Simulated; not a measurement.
# Ti10Sb4Pd2, a composed functional: a self-consistent calculation at fixed positions

Program: an electronic-structure code (development build), plane waves with its own PAW datasets. The cell is a known structure type with other elements put in, then strained and with its atoms displaced. It was generated, and needn't be a real material.

## Input

Lengths are in Å, energies in eV and positions fractional. Keys for the starting density, mixing and convergence are left out.

```yaml
crystal:
  lattice:
    - [0.024747, -0.055491, 5.344145]
    - [5.488347, -5.364345, 2.752434]
    - [5.388471, 5.289216, -2.702864]
  atoms:
    - { symbol: Ti, position: [0.768436, 0.518655, 0.48654] }
    - { symbol: Ti, position: [0.257829, 0.496937, 0.491862] }
    - { symbol: Sb, position: [0.675949, 0.493023, 0.847195] }
    - { symbol: Sb, position: [0.170196, 0.173821, 0.505391] }
    - { symbol: Sb, position: [0.344911, 0.508221, 0.172279] }
    - { symbol: Sb, position: [0.833983, 0.826444, 0.495049] }
    - { symbol: Ti, position: [0.203425, 0.853888, 0.288034] }
    - { symbol: Ti, position: [0.100205, 0.70609, 0.856585] }
    - { symbol: Ti, position: [0.785041, 0.14723, 0.696285] }
    - { symbol: Ti, position: [0.945201, 0.27475, 0.146935] }
    - { symbol: Ti, position: [0.26438, 0.288128, 0.82786] }
    - { symbol: Ti, position: [0.443272, 0.842758, 0.722133] }
    - { symbol: Ti, position: [0.723412, 0.723374, 0.142039] }
    - { symbol: Ti, position: [0.578886, 0.147219, 0.280854] }
    - { symbol: Pd, position: [0.275025, 0.99452, 0.998711] }
    - { symbol: Pd, position: [0.716578, 0.013945, 0.002579] }
kpoints:
  mp_grid: { grid: [4, 3, 3], shift: [0.0, 0.0, 0.0] }
magnetization:
  spin_polarized: false
scf:
  occupations: { method: fermi_dirac }
  lower_state_search: "off"
hamiltonian:
  pseudopotentials: { kind: paw }
  xc: { exchange: rpbe, correlation: lyp }
basis:
  ecutwfc: 420
```

## Result

- Free energy: -64964.8391 eV per cell, -4060.3024 eV per atom (its zero depends on the PAW datasets)
- Energy extrapolated to zero smearing: -64964.4619 eV per cell
- Valence electrons: 216
- k-points at the start of the run: 19
- Spin: not polarised

Electrons near each atom are the smooth valence density's integral over a sphere (radii in Å: Ti 1.40, Sb 1.40, Pd 1.40). The spheres may overlap, only waves up to 11 Å⁻¹ are summed, and the values aren't ionic charges.

| Atom | Electrons |
|---|---|
| Ti 1 | 10.97 |
| Ti 2 | 10.93 |
| Sb 3 | 13.33 |
| Sb 4 | 13.39 |
| Sb 5 | 13.36 |
| Sb 6 | 13.39 |
| Ti 7 | 10.74 |
| Ti 8 | 10.75 |
| Ti 9 | 10.72 |
| Ti 10 | 10.77 |
| Ti 11 | 10.81 |
| Ti 12 | 10.76 |
| Ti 13 | 10.83 |
| Ti 14 | 10.80 |
| Pd 15 | 17.56 |
| Pd 16 | 17.55 |

Long-wave Fourier components of the smooth valence density, as its integral over the cell times exp(-iG·r), in electrons:

| h k l | d, Å | Re | Im |
|---|---|---|---|
| 0 1 0 | 7.642 | 13.7 | 0.52 |
| 0 0 1 | 7.537 | 13.8 | -1.73 |
| 0 1 1 | 5.438 | 18.4 | 0.32 |
| 0 1 -1 | 5.298 | 14.6 | 1.07 |
| 1 1 0 | 4.813 | -4.51 | -0.20 |
| 1 1 -1 | 4.811 | -2.57 | -0.90 |
| 1 0 -1 | 4.779 | -10.1 | 0.67 |
| 1 0 0 | 4.731 | -3.35 | -0.69 |
| 0 2 0 | 3.821 | 11.2 | -4.39 |
| 0 0 2 | 3.769 | 14.4 | 0.95 |
| 1 2 0 | 3.629 | -13.4 | 1.19 |
| 1 2 -1 | 3.607 | 4.29 | -1.41 |
| 1 0 -2 | 3.578 | 6.09 | 4.08 |
| 1 1 1 | 3.573 | 13.5 | -4.90 |

This state isn't known to be the ground state.
